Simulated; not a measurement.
# S3TeSb2Co4, LDA: a self-consistent calculation at fixed positions

Program: an electronic-structure code (development build), plane waves with its own PAW datasets. The cell is a crystal's, with a point defect. It was generated, and needn't be a real material.

## Input

Lengths are in Å, energies in eV and positions fractional. Keys for the starting density, mixing and convergence are left out.

```yaml
crystal:
  lattice:
    - [0.086762, 7.714383, -0.136661]
    - [3.844847, 0.043381, 0.03192]
    - [1.88884, 2.068609, -6.615171]
  atoms:
    - { symbol: S, position: [0.180546, 0.375244, 0.305056] }
    - { symbol: S, position: [0.673426, 0.339033, 0.290112] }
    - { symbol: Te, position: [0.331105, 0.659783, 0.699146] }
    - { symbol: S, position: [0.838427, 0.64475, 0.69434] }
    - { symbol: Sb, position: [0.990534, 0.992837, 0.003781] }
    - { symbol: Sb, position: [0.51451, 0.007686, 0.006207] }
    - { symbol: Co, position: [0.370263, 0.288577, 0.484395] }
    - { symbol: Co, position: [0.894335, 0.276747, 0.483107] }
    - { symbol: Co, position: [0.134912, 0.735971, 0.508214] }
    - { symbol: Co, position: [0.634195, 0.763016, 0.50943] }
kpoints:
  mp_grid: { grid: [3, 5, 3], shift: [0.0, 0.5, 0.5] }
magnetization:
  spin_polarized: false
scf:
  occupations: { method: fermi_dirac }
  lower_state_search: "off"
hamiltonian:
  pseudopotentials: { kind: paw }
  xc: lda
basis:
  ecutwfc: 420
```

## Result

- Free energy: -42356.8770 eV per cell, -4235.6877 eV per atom (its zero depends on the PAW datasets)
- Energy extrapolated to zero smearing: -42356.6730 eV per cell
- Valence electrons: 132
- k-points at the start of the run: 23
- Spin: not polarised

Electrons near each atom are the smooth valence density's integral over a sphere (radii in Å: S 1.32, Te 1.40, Sb 1.40, Co 1.39). The spheres may overlap, only waves up to 11 Å⁻¹ are summed, and the values aren't ionic charges.

| Atom | Electrons |
|---|---|
| S 1 | 5.48 |
| S 2 | 5.26 |
| Te 3 | 14.48 |
| S 4 | 5.34 |
| Sb 5 | 12.81 |
| Sb 6 | 12.81 |
| Co 7 | 17.15 |
| Co 8 | 16.80 |
| Co 9 | 17.11 |
| Co 10 | 16.85 |

Long-wave Fourier components of the smooth valence density, as its integral over the cell times exp(-iG·r), in electrons:

| h k l | d, Å | Re | Im |
|---|---|---|---|
| 1 0 0 | 7.329 | -2.87 | -8.05 |
| 0 0 1 | 6.593 | -46.0 | 6.15 |
| 1 0 1 | 5.902 | 6.95 | 2.66 |
| 1 0 -1 | 4.282 | -6.99 | 9.40 |
| 2 0 1 | 3.736 | 11.9 | -6.73 |
| 0 1 0 | 3.707 | 2.40 | 7.13 |
| 0 1 1 | 3.673 | 9.24 | -6.50 |
| 2 0 0 | 3.664 | 7.93 | 6.07 |
| 1 1 1 | 3.442 | 0.87 | 7.54 |
| 1 0 2 | 3.434 | 1.46 | 7.88 |
| 1 -1 0 | 3.394 | -4.11 | 11.2 |
| 0 0 2 | 3.297 | 55.7 | -3.48 |
| 1 1 0 | 3.228 | 4.93 | 4.41 |
| 1 -1 -1 | 3.145 | 6.38 | -2.65 |

This state isn't known to be the ground state.
